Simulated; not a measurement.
# CoO2H, HSE06: a self-consistent calculation at fixed positions

Program: an electronic-structure code (development build), plane waves with its own PAW datasets. The cell matches entry 9009885 of the Crystallography Open Database, at 1.034 times its volume per atom.

## Input

Lengths are in Å, energies in eV and positions fractional. Keys for the starting density, mixing and convergence are left out.

```yaml
crystal:
  lattice:
    - [2.885877, 0.0, 0.0]
    - [-1.442938, 2.499246, 0.0]
    - [-1.442938, 0.833082, 4.501048]
  atoms:
    - { symbol: Co, position: [0.0, 0.0, 0.0], spin: 3.0 }
    - { symbol: O, position: [0.4051, 0.5949, 0.2153], spin: 0.0 }
    - { symbol: O, position: [0.5949, 0.4051, 0.7847], spin: 0.0 }
    - { symbol: H, position: [0.5, 0.5, 0.5], spin: 0.0 }
kpoints:
  mp_grid: { grid: [4, 4, 2], shift: [0, 0, 0] }
magnetization:
  spin_polarized: true
scf:
  occupations: { method: fermi_dirac }
hamiltonian:
  pseudopotentials: { kind: paw }
  xc: hse06
basis:
  ecutwfc: 420
```

## Result

The hybrid ran on the mesh above. Its free energy and density were then corrected to a 7×7×4 mesh, by adding the change that a PBE run showed between the two meshes.

- Free energy: -6274.2377 eV per cell, -1568.5594 eV per atom (its zero depends on the PAW datasets)
- Valence electrons: 30
- k-points at the start of the run: 14
- Spin: collinear, with every site's spin moment under 0.01 μB

Electrons near each atom are the smooth valence density's integral over a sphere (radii in Å: Co 1.39, O 0.95, H 0.66). The spheres may overlap, only waves up to 11 Å⁻¹ are summed, and the values aren't ionic charges.

| Atom | Electrons |
|---|---|
| Co 1 | 17.68 |
| O 2 | 5.78 |
| O 3 | 5.78 |
| H 4 | 0.69 |

Long-wave Fourier components of the smooth valence density, as its integral over the cell times exp(-iG·r), in electrons:

| h k l | d, Å | Re | Im |
|---|---|---|---|
| 0 0 1 | 4.501 | 16.1 | 0.00 |
| 1 0 0 | 2.458 | 4.38 | 0.00 |
| 0 1 0 | 2.458 | 4.38 | 0.00 |
| 1 -1 -1 | 2.458 | 4.38 | 0.00 |
| 0 1 1 | 2.344 | 13.9 | 0.00 |
| 1 -1 0 | 2.344 | 13.9 | 0.00 |
| 1 0 -1 | 2.344 | 13.9 | 0.00 |
| 0 0 2 | 2.251 | 4.43 | 0.00 |
| 1 0 1 | 2.009 | 5.48 | 0.00 |
| 0 1 -1 | 2.009 | 5.48 | 0.00 |
| 1 -1 -2 | 2.009 | 5.48 | 0.00 |
| 1 0 -2 | 1.834 | 13.8 | 0.00 |
| 0 1 2 | 1.834 | 13.8 | 0.00 |
| 1 -1 1 | 1.834 | 13.8 | 0.00 |

This state isn't known to be the ground state. A hybrid can settle in a wrong state on a partly filled d or f shell, so these values are doubtful.
